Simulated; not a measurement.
# B2Rb6P4, r2SCAN: a self-consistent calculation at fixed positions

Program: an electronic-structure code (development build), plane waves with its own PAW datasets. The cell is strained, with displaced atoms. It was generated, and needn't be a real material.

## Input

Lengths are in Å, energies in eV and positions fractional. Keys for the starting density, mixing and convergence are left out.

```yaml
crystal:
  lattice:
    - [4.780762, 4.649074, -0.028461]
    - [4.793884, -4.662628, 0.035599]
    - [3.310696, 0.056524, -8.983476]
  atoms:
    - { symbol: B, position: [0.200722, 0.778477, 0.736027] }
    - { symbol: B, position: [0.813093, 0.211554, 0.24949] }
    - { symbol: Rb, position: [0.166472, 0.89117, 0.261441] }
    - { symbol: Rb, position: [0.861034, 0.166207, 0.757185] }
    - { symbol: P, position: [0.07258, 0.632084, 0.617756] }
    - { symbol: P, position: [0.302214, 0.88732, 0.866019] }
    - { symbol: P, position: [0.872507, 0.345892, 0.377438] }
    - { symbol: P, position: [0.693751, 0.100412, 0.146777] }
    - { symbol: Rb, position: [0.358136, 0.237266, 0.490611] }
    - { symbol: Rb, position: [0.744133, 0.635162, 0.021529] }
    - { symbol: Rb, position: [0.681766, 0.750719, 0.509597] }
    - { symbol: Rb, position: [0.262577, 0.321286, 0.977359] }
kpoints:
  mp_grid: { grid: [3, 3, 2], shift: [0.5, 0.0, 0.5] }
magnetization:
  spin_polarized: false
scf:
  occupations: { method: fermi_dirac }
  lower_state_search: "off"
hamiltonian:
  pseudopotentials: { kind: paw }
  xc: r2scan
basis:
  ecutwfc: 500
```

## Result

- Free energy: -23022.9604 eV per cell, -1918.5800 eV per atom (its zero depends on the PAW datasets)
- Energy extrapolated to zero smearing: -23022.9604 eV per cell
- Valence electrons: 80
- k-points at the start of the run: 9
- Spin: not polarised

Electrons near each atom are the smooth valence density's integral over a sphere (radii in Å: B 1.15, Rb 1.40, P 1.39). The spheres may overlap, only waves up to 11 Å⁻¹ are summed, and the values aren't ionic charges.

| Atom | Electrons |
|---|---|
| B 1 | 2.68 |
| B 2 | 3.13 |
| Rb 3 | 7.47 |
| Rb 4 | 7.47 |
| P 5 | 4.44 |
| P 6 | 4.56 |
| P 7 | 4.64 |
| P 8 | 4.77 |
| Rb 9 | 7.47 |
| Rb 10 | 7.46 |
| Rb 11 | 7.49 |
| Rb 12 | 7.46 |

Long-wave Fourier components of the smooth valence density, as its integral over the cell times exp(-iG·r), in electrons:

| h k l | d, Å | Re | Im |
|---|---|---|---|
| 0 0 1 | 8.985 | -1.51 | -0.29 |
| 0 1 0 | 6.490 | 4.47 | -2.85 |
| 1 0 0 | 6.442 | 5.73 | 1.40 |
| 1 0 1 | 6.019 | 3.65 | 0.47 |
| 0 1 1 | 5.986 | -2.59 | -3.81 |
| 0 1 -1 | 4.748 | 0.64 | 0.94 |
| 1 1 1 | 4.723 | 0.44 | -3.04 |
| 1 0 -1 | 4.696 | -2.81 | -2.13 |
| 1 -1 0 | 4.655 | 1.39 | -3.83 |
| 1 1 0 | 4.493 | -2.58 | -3.33 |
| 0 0 2 | 4.493 | 6.68 | 1.23 |
| 1 0 2 | 4.230 | -7.37 | 0.65 |
| 0 1 2 | 4.194 | -9.58 | 2.45 |
| 1 -1 1 | 4.157 | -5.10 | 0.49 |

This state isn't known to be the ground state.
